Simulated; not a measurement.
# H8Ru2Mg4, a composed functional: a self-consistent calculation at fixed positions

Program: an electronic-structure code (development build), plane waves with its own PAW datasets. The cell matches entry 1539834 of the Crystallography Open Database, at 0.995 times its volume per atom.

## Input

Lengths are in Å, energies in eV and positions fractional. Keys for the starting density, mixing and convergence are left out.

```yaml
crystal:
  lattice:
    - [3.479615, 4.177934, 0.0]
    - [3.479615, -4.177934, 0.0]
    - [0.0, 0.0, -4.791895]
  atoms:
    - { symbol: H, position: [0.277, 0.723, 0.515] }
    - { symbol: H, position: [0.723, 0.277, 0.015] }
    - { symbol: H, position: [0.723, 0.277, 0.485] }
    - { symbol: H, position: [0.277, 0.723, 0.985] }
    - { symbol: Ru, position: [0.135, 0.865, 0.75] }
    - { symbol: Ru, position: [0.865, 0.135, 0.25] }
    - { symbol: H, position: [0.8779, 0.6541, 0.75] }
    - { symbol: H, position: [0.1221, 0.3459, 0.25] }
    - { symbol: H, position: [0.6541, 0.8779, 0.25] }
    - { symbol: H, position: [0.3459, 0.1221, 0.75] }
    - { symbol: Mg, position: [0.649, 0.931, 0.75] }
    - { symbol: Mg, position: [0.351, 0.069, 0.25] }
    - { symbol: Mg, position: [0.931, 0.649, 0.25] }
    - { symbol: Mg, position: [0.069, 0.351, 0.75] }
kpoints:
  mp_grid: { grid: [4, 4, 4], shift: [0.5, 0.5, 0.0] }
magnetization:
  spin_polarized: false
scf:
  occupations: { method: fermi_dirac }
  lower_state_search: "off"
hamiltonian:
  pseudopotentials: { kind: paw }
  xc: { exchange: { slater: 0.85, b88: 0.15 }, correlation: pbesol }
basis:
  ecutwfc: 420
```

## Result

- Free energy: -19205.6474 eV per cell, -1371.8320 eV per atom (its zero depends on the PAW datasets)
- Energy extrapolated to zero smearing: -19205.6469 eV per cell
- Valence electrons: 80
- k-points at the start of the run: 18
- Spin: not polarised

Electrons near each atom are the smooth valence density's integral over a sphere (radii in Å: H 0.66, Ru 1.40, Mg 1.40). The spheres may overlap, only waves up to 11 Å⁻¹ are summed, and the values aren't ionic charges.

| Atom | Electrons |
|---|---|
| H 1 | 0.68 |
| H 2 | 0.68 |
| H 3 | 0.68 |
| H 4 | 0.68 |
| Ru 5 | 15.76 |
| Ru 6 | 15.76 |
| H 7 | 0.70 |
| H 8 | 0.70 |
| H 9 | 0.70 |
| H 10 | 0.70 |
| Mg 11 | 9.13 |
| Mg 12 | 9.13 |
| Mg 13 | 9.13 |
| Mg 14 | 9.13 |

Long-wave Fourier components of the smooth valence density, as the integral over the cell of the density times exp(-iG·r), in electrons:

| h k l | d, Å | Re | Im |
|---|---|---|---|
| 0 1 0 | 5.348 | 23.3 | 0.00 |
| 1 0 0 | 5.348 | 23.3 | 0.00 |
| 1 -1 0 | 4.178 | -12.2 | 0.00 |
| 0 1 1 | 3.569 | -11.3 | 0.00 |
| 0 1 -1 | 3.569 | 11.3 | 0.00 |
| 1 0 1 | 3.569 | 11.3 | 0.00 |
| 1 0 -1 | 3.569 | -11.3 | 0.00 |
| 1 1 0 | 3.480 | -4.53 | 0.00 |
| 1 -1 1 | 3.149 | -5.80 | 0.00 |
| 1 -1 -1 | 3.149 | 5.80 | 0.00 |
| 0 2 0 | 2.674 | -0.07 | 0.00 |
| 2 0 0 | 2.674 | -0.07 | 0.00 |
| 1 -2 0 | 2.586 | -18.5 | 0.00 |
| 2 -1 0 | 2.586 | -18.5 | 0.00 |

This state isn't known to be the ground state.
